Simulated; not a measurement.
# BrBi2O4Yb, a composed functional: a self-consistent calculation at fixed positions

Program: an electronic-structure code (development build), plane waves with its own PAW datasets. The cell is a known structure type with other elements put in, then strained and with its atoms displaced. It was generated, and needn't be a real material.

## Input

Lengths are in Å, energies in eV and positions fractional. Keys for the starting density, mixing and convergence are left out.

```yaml
crystal:
  lattice:
    - [3.922808, 0.035363, 0.127747]
    - [0.035363, 3.889762, 0.030093]
    - [0.29561, 0.069637, 9.027618]
  atoms:
    - { symbol: Br, position: [0.926902, 0.95869, 0.503601] }
    - { symbol: Bi, position: [0.475806, 0.591333, 0.66926] }
    - { symbol: Bi, position: [0.526189, 0.499624, 0.268855] }
    - { symbol: O, position: [0.553457, 0.983265, 0.845035] }
    - { symbol: O, position: [0.917534, 0.486333, 0.820674] }
    - { symbol: O, position: [0.545254, 0.998354, 0.1711] }
    - { symbol: O, position: [0.107281, 0.509141, 0.125301] }
    - { symbol: Yb, position: [0.997685, 0.975076, 0.021244] }
kpoints:
  mp_grid: { grid: [5, 5, 2], shift: [0.5, 0.0, 0.5] }
magnetization:
  spin_polarized: false
scf:
  occupations: { method: fermi_dirac, width: 0.0539 }
  lower_state_search: "off"
hamiltonian:
  pseudopotentials: { kind: paw }
  xc: { exchange: rpbe, correlation: lda }
basis:
  ecutwfc: 420
```

## Result

- Free energy: -44047.2693 eV per cell, -5505.9087 eV per atom (its zero depends on the PAW datasets)
- Energy extrapolated to zero smearing: -44047.2240 eV per cell
- Valence electrons: 85
- k-points at the start of the run: 25
- Spin: not polarised

Electrons near each atom are the smooth valence density's integral over a sphere (radii in Å: Br 1.40, Bi 1.40, O 0.95, Yb 1.40). The spheres may overlap, only waves up to 11 Å⁻¹ are summed, and the values aren't ionic charges.

| Atom | Electrons |
|---|---|
| Br 1 | 6.26 |
| Bi 2 | 12.68 |
| Bi 3 | 12.85 |
| O 4 | 5.56 |
| O 5 | 5.54 |
| O 6 | 5.82 |
| O 7 | 5.77 |
| Yb 8 | 22.16 |

Long-wave Fourier components of the smooth valence density, as its integral over the cell times exp(-iG·r), in electrons:

| h k l | d, Å | Re | Im |
|---|---|---|---|
| 0 0 1 | 9.012 | 20.7 | -3.55 |
| 0 0 2 | 4.506 | -0.74 | -12.6 |
| 1 0 0 | 3.916 | 1.75 | 4.73 |
| 0 1 0 | 3.889 | 4.45 | 9.72 |
| 1 0 1 | 3.680 | 18.1 | -0.33 |
| 0 1 1 | 3.590 | 14.7 | -1.49 |
| 0 1 -1 | 3.552 | 22.2 | 0.92 |
| 1 0 -1 | 3.509 | 21.4 | -0.74 |
| 1 0 2 | 3.056 | 25.7 | -2.38 |
| 0 0 3 | 3.004 | 6.20 | -2.11 |
| 0 1 2 | 2.966 | 32.4 | 1.80 |
| 0 1 -2 | 2.923 | 23.2 | 0.41 |
| 1 0 -2 | 2.865 | 36.2 | -1.11 |
| 1 1 0 | 2.784 | 16.0 | 2.90 |

This state isn't known to be the ground state.
